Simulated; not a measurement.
# Cd2Si2O8Cs4, a composed functional: a self-consistent calculation at fixed positions

Program: an electronic-structure code (development build), plane waves with its own PAW datasets. The cell is a known structure type with other elements put in, at an estimated volume. It was generated, and needn't be a real material.

## Input

Lengths are in Å, energies in eV and positions fractional. Keys for the starting density, mixing and convergence are left out.

```yaml
crystal:
  lattice:
    - [8.362803, 0.0, 0.0]
    - [0.0, 6.59207, 0.0]
    - [0.049686, 0.0, 6.499773]
  atoms:
    - { symbol: Cd, position: [0.0, 0.192, 0.001] }
    - { symbol: Cd, position: [0.5, 0.808, 0.501] }
    - { symbol: Si, position: [0.252, 0.698, 0.022] }
    - { symbol: Si, position: [0.752, 0.302, 0.522] }
    - { symbol: O, position: [0.712, 0.587, 0.429] }
    - { symbol: O, position: [0.212, 0.413, 0.929] }
    - { symbol: Cs, position: [0.5, 0.198, 0.001] }
    - { symbol: Cs, position: [0.0, 0.802, 0.501] }
    - { symbol: O, position: [0.299, 0.705, 0.303] }
    - { symbol: O, position: [0.799, 0.295, 0.803] }
    - { symbol: Cs, position: [0.75, 0.7, 0.0] }
    - { symbol: Cs, position: [0.25, 0.3, 0.5] }
    - { symbol: O, position: [0.95, 0.212, 0.352] }
    - { symbol: O, position: [0.45, 0.788, 0.852] }
    - { symbol: O, position: [0.566, 0.15, 0.44] }
    - { symbol: O, position: [0.066, 0.85, 0.94] }
kpoints:
  mp_grid: { grid: [2, 3, 3], shift: [0.5, 0.0, 0.0] }
magnetization:
  spin_polarized: false
scf:
  occupations: { method: methfessel_paxton, width: 0.0814 }
  lower_state_search: "off"
hamiltonian:
  pseudopotentials: { kind: paw }
  xc: { exchange: b88, correlation: pbe }
basis:
  ecutwfc: 420
```

## Result

- Free energy: -45152.0631 eV per cell, -2822.0039 eV per atom (its zero depends on the PAW datasets)
- Energy extrapolated to zero smearing: -45152.0631 eV per cell
- Valence electrons: 132
- k-points at the start of the run: 6
- Spin: not polarised

Electrons near each atom are the smooth valence density's integral over a sphere (radii in Å: Cd 1.40, Si 1.40, O 0.95, Cs 1.40). The spheres may overlap, only waves up to 11 Å⁻¹ are summed, and the values aren't ionic charges.

| Atom | Electrons |
|---|---|
| Cd 1 | 18.57 |
| Cd 2 | 18.57 |
| Si 3 | 3.55 |
| Si 4 | 3.55 |
| O 5 | 5.53 |
| O 6 | 5.53 |
| Cs 7 | 6.73 |
| Cs 8 | 6.73 |
| O 9 | 5.60 |
| O 10 | 5.60 |
| Cs 11 | 6.73 |
| Cs 12 | 6.73 |
| O 13 | 5.52 |
| O 14 | 5.52 |
| O 15 | 5.55 |
| O 16 | 5.55 |

Long-wave Fourier components of the smooth valence density, as its integral over the cell times exp(-iG·r), in electrons:

| h k l | d, Å | Re | Im |
|---|---|---|---|
| 0 1 0 | 6.592 | 7.53 | 0.00 |
| 1 1 0 | 5.177 | 4.61 | -27.3 |
| 1 -1 0 | 5.177 | -4.61 | 27.3 |
| 1 0 1 | 5.151 | 27.2 | -5.90 |
| 1 0 -1 | 5.113 | 30.2 | -4.72 |
| 0 1 1 | 4.628 | 0.82 | -20.9 |
| 0 1 -1 | 4.628 | -0.82 | -20.9 |
| 2 0 0 | 4.181 | 26.1 | -0.26 |
| 1 1 1 | 4.059 | 10.3 | 0.62 |
| 1 -1 1 | 4.059 | 10.3 | 0.62 |
| 1 1 -1 | 4.040 | 9.15 | 4.00 |
| 1 -1 -1 | 4.040 | 9.15 | 4.00 |
| 2 1 0 | 3.531 | 32.1 | -0.66 |
| 2 -1 0 | 3.531 | 32.1 | -0.66 |

This state isn't known to be the ground state.
